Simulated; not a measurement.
# Tl2Se8K2, a composed functional: a self-consistent calculation at fixed positions

Program: an electronic-structure code (development build), plane waves with its own PAW datasets. The cell is a known structure type with other elements put in, at an estimated volume. It was generated, and needn't be a real material.

## Input

Lengths are in Å, energies in eV and positions fractional. Keys for the starting density, mixing and convergence are left out.

```yaml
crystal:
  lattice:
    - [0.0, 6.939965, 0.0]
    - [6.939965, 0.0, 0.0]
    - [3.469982, 3.469982, -7.716834]
  atoms:
    - { symbol: Tl, position: [0.375, 0.125, 0.75] }
    - { symbol: Tl, position: [0.625, 0.875, 0.25] }
    - { symbol: Se, position: [0.7084, 0.3717, 0.5796] }
    - { symbol: Se, position: [0.8717, 0.712, 0.0796] }
    - { symbol: Se, position: [0.212, 0.0487, 0.5796] }
    - { symbol: Se, position: [0.5487, 0.2084, 0.0796] }
    - { symbol: Se, position: [0.2916, 0.6283, 0.4204] }
    - { symbol: Se, position: [0.1283, 0.288, 0.9204] }
    - { symbol: Se, position: [0.788, 0.9513, 0.4204] }
    - { symbol: Se, position: [0.4513, 0.7916, 0.9204] }
    - { symbol: K, position: [0.875, 0.625, 0.75] }
    - { symbol: K, position: [0.125, 0.375, 0.25] }
kpoints:
  mp_grid: { grid: [3, 3, 3], shift: [0.0, 0.0, 0.5] }
magnetization:
  spin_polarized: false
scf:
  occupations: { method: fermi_dirac, width: 0.0599 }
  lower_state_search: "off"
hamiltonian:
  pseudopotentials: { kind: paw }
  xc: { exchange: pbe, correlation: pbe }
basis:
  ecutwfc: 420
```

## Result

- Free energy: -69712.3105 eV per cell, -5809.3592 eV per atom (its zero depends on the PAW datasets)
- Energy extrapolated to zero smearing: -69712.2069 eV per cell
- Valence electrons: 172
- k-points at the start of the run: 6
- Spin: not polarised

Electrons near each atom are the smooth valence density's integral over a sphere (radii in Å: Tl 1.40, Se 1.40, K 1.40). The spheres may overlap, only waves up to 11 Å⁻¹ are summed, and the values aren't ionic charges.

| Atom | Electrons |
|---|---|
| Tl 1 | 11.66 |
| Tl 2 | 11.66 |
| Se 3 | 14.83 |
| Se 4 | 14.83 |
| Se 5 | 14.83 |
| Se 6 | 14.83 |
| Se 7 | 14.83 |
| Se 8 | 14.83 |
| Se 9 | 14.83 |
| Se 10 | 14.83 |
| K 11 | 7.89 |
| K 12 | 7.89 |

Long-wave Fourier components of the smooth valence density, as its integral over the cell times exp(-iG·r), in electrons:

| h k l | d, Å | Re | Im |
|---|---|---|---|
| 0 1 0 | 6.330 | 13.0 | 0.00 |
| 0 1 1 | 6.330 | 13.0 | 0.00 |
| 1 0 0 | 6.330 | -13.0 | 0.00 |
| 1 0 1 | 6.330 | 13.0 | 0.00 |
| 1 1 2 | 4.141 | 30.9 | 0.00 |
| 1 1 0 | 4.141 | -30.9 | 0.00 |
| 1 -1 1 | 4.141 | 30.9 | 0.00 |
| 1 -1 -1 | 4.141 | -30.9 | 0.00 |
| 0 1 2 | 4.133 | -21.7 | 0.00 |
| 1 0 2 | 4.133 | 21.7 | 0.00 |
| 0 1 -1 | 4.133 | -21.7 | 0.00 |
| 1 0 -1 | 4.133 | -21.7 | 0.00 |
| 0 0 2 | 3.858 | 24.4 | 0.00 |
| 0 2 1 | 3.470 | -40.9 | 0.00 |

This state isn't known to be the ground state.
